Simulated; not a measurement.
# Rh3LaB, PBE: a self-consistent calculation at fixed positions

Program: an electronic-structure code (development build), plane waves with its own PAW datasets. The cell is disordered. It was generated, and needn't be a real material.

## Input

Lengths are in Å, energies in eV and positions fractional. Keys for the starting density, mixing and convergence are left out.

```yaml
crystal:
  lattice:
    - [4.633523, -0.122185, 0.685004]
    - [0.046607, 4.582416, -0.336039]
    - [0.188411, 0.515721, 3.606551]
  atoms:
    - { symbol: Rh, position: [0.805255, 0.515129, 0.859425] }
    - { symbol: Rh, position: [0.165885, 0.514385, 0.282039] }
    - { symbol: Rh, position: [0.679131, 0.856728, 0.340622] }
    - { symbol: La, position: [0.181877, 0.050416, 0.820568] }
    - { symbol: B, position: [0.391801, 0.567139, 0.721737] }
kpoints:
  mp_grid: { grid: [4, 4, 5], shift: [0.0, 0.5, 0.5] }
magnetization:
  spin_polarized: false
scf:
  occupations: { method: fermi_dirac }
  lower_state_search: "off"
hamiltonian:
  pseudopotentials: { kind: paw }
  xc: pbe
basis:
  ecutwfc: 420
```

## Result

- Free energy: -25613.8903 eV per cell, -5122.7781 eV per atom (its zero depends on the PAW datasets)
- Energy extrapolated to zero smearing: -25613.8177 eV per cell
- Valence electrons: 65
- k-points at the start of the run: 40
- Spin: not polarised

Electrons near each atom are the smooth valence density's integral over a sphere (radii in Å: Rh 1.40, La 1.40, B 1.15). The spheres may overlap, only waves up to 11 Å⁻¹ are summed, and the values aren't ionic charges.

| Atom | Electrons |
|---|---|
| Rh 1 | 16.67 |
| Rh 2 | 16.81 |
| Rh 3 | 16.50 |
| La 4 | 8.63 |
| B 5 | 3.19 |

Long-wave Fourier components of the smooth valence density, as its integral over the cell times exp(-iG·r), in electrons:

| h k l | d, Å | Re | Im |
|---|---|---|---|
| 1 0 0 | 4.595 | 6.90 | 5.87 |
| 0 1 0 | 4.580 | -14.3 | 12.1 |
| 0 0 1 | 3.570 | 0.65 | -6.28 |
| 1 -1 0 | 3.312 | -0.55 | 6.57 |
| 1 1 0 | 3.179 | -18.5 | -1.52 |
| 1 0 1 | 3.129 | 0.30 | 3.56 |
| 0 1 1 | 2.925 | 1.35 | -5.79 |
| 0 1 -1 | 2.718 | -13.0 | -3.03 |
| 1 1 1 | 2.631 | 22.5 | 0.25 |
| 1 0 -1 | 2.586 | 8.40 | -0.08 |
| 1 -1 1 | 2.538 | 20.2 | -10.3 |
| 1 -1 -1 | 2.331 | -21.5 | -13.1 |
| 2 0 0 | 2.297 | -16.7 | -9.12 |
| 0 2 0 | 2.290 | 16.1 | 3.11 |

This state isn't known to be the ground state.
